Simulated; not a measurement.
# SmH2Br, a composed functional: a self-consistent calculation at fixed positions

Program: an electronic-structure code (development build), plane waves with its own PAW datasets. The system is an isolated atom, molecule or cluster in a periodic box.

## Input

Lengths are in Å, energies in eV and positions fractional. Keys for the starting density, mixing and convergence are left out.

```yaml
crystal:
  lattice:
    - [14.846659, 0.0, 0.0]
    - [0.0, 12.923049, 0.0]
    - [0.0, 0.0, 13.609406]
  atoms:
    - { symbol: Sm, position: [0.46826517, 0.450553938, 0.466175323], spin: 5 }
    - { symbol: H, position: [0.417558202, 0.583850191, 0.395162298] }
    - { symbol: H, position: [0.362231279, 0.416149809, 0.572645791] }
    - { symbol: Br, position: [0.637768721, 0.520403596, 0.604837702] }
kpoints:
  mp_grid: { grid: [1, 1, 1], shift: [0.0, 0.0, 0.0] }
magnetization:
  spin_polarized: true
scf:
  occupations: { method: fermi_dirac }
hamiltonian:
  pseudopotentials: { kind: paw }
  xc: { exchange: { rpw86: 0.31, rpbe: 0.69 }, correlation: pbesol }
total_charge: 1
basis:
  ecutwfc: 420
```

## Result

- Free energy: -11112.7618 eV per cell, -2778.1904 eV per atom (its zero depends on the PAW datasets)
- Energy extrapolated to zero smearing: -11112.6312 eV per cell
- Valence electrons: 24
- k-points at the start of the run: 1
- Spin: collinear
- Total spin moment of the cell: about 4.0 μB

Electrons near each atom are the smooth valence density's integral over a sphere (radii in Å: Sm 1.40, H 0.66, Br 1.40). The spheres may overlap, only waves up to 11 Å⁻¹ are summed, and the values aren't ionic charges. The spin moments are the program's own, from other spheres that don't overlap.

| Atom | Electrons | Spin moment, μB |
|---|---|---|
| Sm 1 | 13.54 | 5.22 |
| H 2 | 0.58 | -0.29 |
| H 3 | 0.56 | -0.35 |
| Br 4 | 5.80 | -0.53 |

Long-wave Fourier components of the smooth valence density, as its integral over the cell times exp(-iG·r), in electrons:

| h k l | d, Å | Re | Im |
|---|---|---|---|
| 1 0 0 | 14.847 | -20.2 | 0.92 |
| 0 0 1 | 13.609 | -21.2 | 0.97 |
| 0 1 0 | 12.923 | -22.1 | -3.42 |
| 1 0 1 | 10.032 | 14.6 | 0.45 |
| 1 0 -1 | 10.032 | 21.7 | -0.56 |
| 1 1 0 | 9.748 | 17.0 | 2.37 |
| 1 -1 0 | 9.748 | 20.2 | -4.50 |
| 0 1 1 | 9.371 | 18.8 | 2.52 |
| 0 1 -1 | 9.371 | 20.3 | 4.46 |
| 1 1 1 | 7.925 | -11.3 | -4.16 |
| 1 1 -1 | 7.925 | -19.3 | -2.29 |
| 1 -1 1 | 7.925 | -15.4 | 3.78 |
| 1 -1 -1 | 7.925 | -20.8 | 3.55 |
| 2 0 0 | 7.423 | 11.8 | 1.11 |

This state isn't known to be the ground state.
